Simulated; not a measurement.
# Pd2Y2O4, PBE: a self-consistent calculation at fixed positions

Program: an electronic-structure code (development build), plane waves with its own PAW datasets. The cell is a known structure type with other elements put in, then strained and with its atoms displaced. It was generated, and needn't be a real material.

## Input

Lengths are in Å, energies in eV and positions fractional. Keys for the starting density, mixing and convergence are left out.

```yaml
crystal:
  lattice:
    - [1.734608, 2.999092, -0.002129]
    - [-1.742574, 3.003692, -0.001718]
    - [-0.001421, -0.007679, 11.991298]
  atoms:
    - { symbol: Pd, position: [0.341625, 0.355794, 0.241553] }
    - { symbol: Pd, position: [0.637495, 0.684834, 0.750282] }
    - { symbol: "Y", position: [0.005065, 0.973709, 0.000279] }
    - { symbol: "Y", position: [0.047722, 0.957743, 0.500481] }
    - { symbol: O, position: [0.319032, 0.328018, 0.081186] }
    - { symbol: O, position: [0.700212, 0.684958, 0.585425] }
    - { symbol: O, position: [0.334053, 0.291958, 0.421662] }
    - { symbol: O, position: [0.667389, 0.67602, 0.909016] }
kpoints:
  mp_grid: { grid: [6, 6, 2], shift: [0.5, 0.0, 0.5] }
magnetization:
  spin_polarized: false
scf:
  occupations: { method: fermi_dirac }
  lower_state_search: "off"
hamiltonian:
  pseudopotentials: { kind: paw }
  xc: pbe
basis:
  ecutwfc: 420
```

## Result

- Free energy: -23919.4544 eV per cell, -2989.9318 eV per atom (its zero depends on the PAW datasets)
- Energy extrapolated to zero smearing: -23919.3876 eV per cell
- Valence electrons: 82
- k-points at the start of the run: 36
- Spin: not polarised

Electrons near each atom are the smooth valence density's integral over a sphere (radii in Å: Pd 1.40, Y 1.40, O 0.95). The spheres may overlap, only waves up to 11 Å⁻¹ are summed, and the values aren't ionic charges.

| Atom | Electrons |
|---|---|
| Pd 1 | 17.20 |
| Pd 2 | 17.36 |
| Y 3 | 9.15 |
| Y 4 | 9.25 |
| O 5 | 5.79 |
| O 6 | 5.76 |
| O 7 | 5.73 |
| O 8 | 5.77 |

Long-wave Fourier components of the smooth valence density, as its integral over the cell times exp(-iG·r), in electrons:

| h k l | d, Å | Re | Im |
|---|---|---|---|
| 0 0 1 | 11.991 | 0.76 | 0.57 |
| 0 0 2 | 5.996 | -3.20 | -1.63 |
| 0 0 3 | 3.997 | -3.11 | -0.15 |
| 0 1 0 | 3.012 | -8.56 | 3.60 |
| 1 0 0 | 3.005 | -11.3 | -2.45 |
| 1 1 0 | 3.001 | -10.1 | 1.17 |
| 0 0 4 | 2.998 | 24.7 | 2.06 |
| 0 1 -1 | 2.922 | 26.2 | -2.83 |
| 0 1 1 | 2.921 | -28.7 | 1.31 |
| 1 0 -1 | 2.916 | 25.6 | 1.45 |
| 1 0 1 | 2.915 | -26.5 | -0.77 |
| 1 1 -1 | 2.912 | -26.5 | 2.66 |
| 1 1 1 | 2.911 | 28.5 | -0.42 |
| 0 1 -2 | 2.692 | 17.2 | -1.37 |

This state isn't known to be the ground state.
